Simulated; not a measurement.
# B4Ir4Ca2, r2SCAN: a self-consistent calculation at fixed positions

Program: an electronic-structure code (development build), plane waves with its own PAW datasets. The cell is a slab in vacuum. It was generated, and needn't be a real material.

## Input

Lengths are in Å, energies in eV and positions fractional. Keys for the starting density, mixing and convergence are left out.

```yaml
crystal:
  lattice:
    - [6.255915, 0.0, 0.0]
    - [-1.495279, -5.420324, 0.0]
    - [0.0, 0.0, 16.01629]
  atoms:
    - { symbol: B, position: [0.868061, 0.592939, 0.135021] }
    - { symbol: B, position: [0.708808, 0.04553, 0.232143] }
    - { symbol: B, position: [0.322945, 0.415496, 0.153567] }
    - { symbol: B, position: [0.423538, 0.979979, 0.048759] }
    - { symbol: Ir, position: [0.571842, 0.218816, 0.143644] }
    - { symbol: Ir, position: [0.004904, 0.374189, 0.225425] }
    - { symbol: Ir, position: [0.569827, 0.707454, 0.136216] }
    - { symbol: Ir, position: [0.170349, 0.612214, 0.078763] }
    - { symbol: Ca, position: [0.94135, 0.069101, 0.026706] }
    - { symbol: Ca, position: [0.201591, 0.926492, 0.242972] }
kpoints:
  mp_grid: { grid: [3, 4, 1], shift: [0.0, 0.0, 0.0] }
magnetization:
  spin_polarized: false
scf:
  occupations: { method: cold, width: 0.0561 }
  lower_state_search: "off"
hamiltonian:
  pseudopotentials: { kind: paw }
  xc: r2scan
basis:
  ecutwfc: 500
```

## Result

- Free energy: -52062.1625 eV per cell, -5206.2162 eV per atom (its zero depends on the PAW datasets)
- Energy extrapolated to zero smearing: -52062.1627 eV per cell
- Valence electrons: 100
- k-points at the start of the run: 7
- Spin: not polarised

Electrons near each atom are the smooth valence density's integral over a sphere (radii in Å: B 1.15, Ir 1.40, Ca 1.40). The spheres may overlap, only waves up to 11 Å⁻¹ are summed, and the values aren't ionic charges.

| Atom | Electrons |
|---|---|
| B 1 | 2.90 |
| B 2 | 2.64 |
| B 3 | 3.28 |
| B 4 | 2.58 |
| Ir 5 | 16.27 |
| Ir 6 | 15.97 |
| Ir 7 | 16.25 |
| Ir 8 | 16.23 |
| Ca 9 | 8.27 |
| Ca 10 | 8.37 |

Long-wave Fourier components of the smooth valence density, as the integral over the cell of the density times exp(-iG·r), in electrons:

| h k l | d, Å | Re | Im |
|---|---|---|---|
| 0 0 1 | 16.016 | 55.2 | -69.8 |
| 0 0 2 | 8.008 | -14.4 | -59.9 |
| 1 0 0 | 6.031 | 2.91 | -4.72 |
| 1 0 1 | 5.644 | -4.93 | -2.26 |
| 1 0 -1 | 5.644 | -0.29 | -1.60 |
| 0 1 0 | 5.420 | -7.47 | -1.14 |
| 0 0 3 | 5.339 | -27.7 | -12.7 |
| 0 1 1 | 5.134 | -8.43 | 12.0 |
| 0 1 -1 | 5.134 | -0.65 | -3.31 |
| 1 0 2 | 4.817 | -0.27 | 11.3 |
| 1 0 -2 | 4.817 | -2.62 | -13.8 |
| 1 -1 0 | 4.700 | -19.0 | 12.3 |
| 1 -1 1 | 4.510 | -2.04 | 24.3 |
| 1 -1 -1 | 4.510 | -14.0 | -6.15 |

This state isn't known to be the ground state.
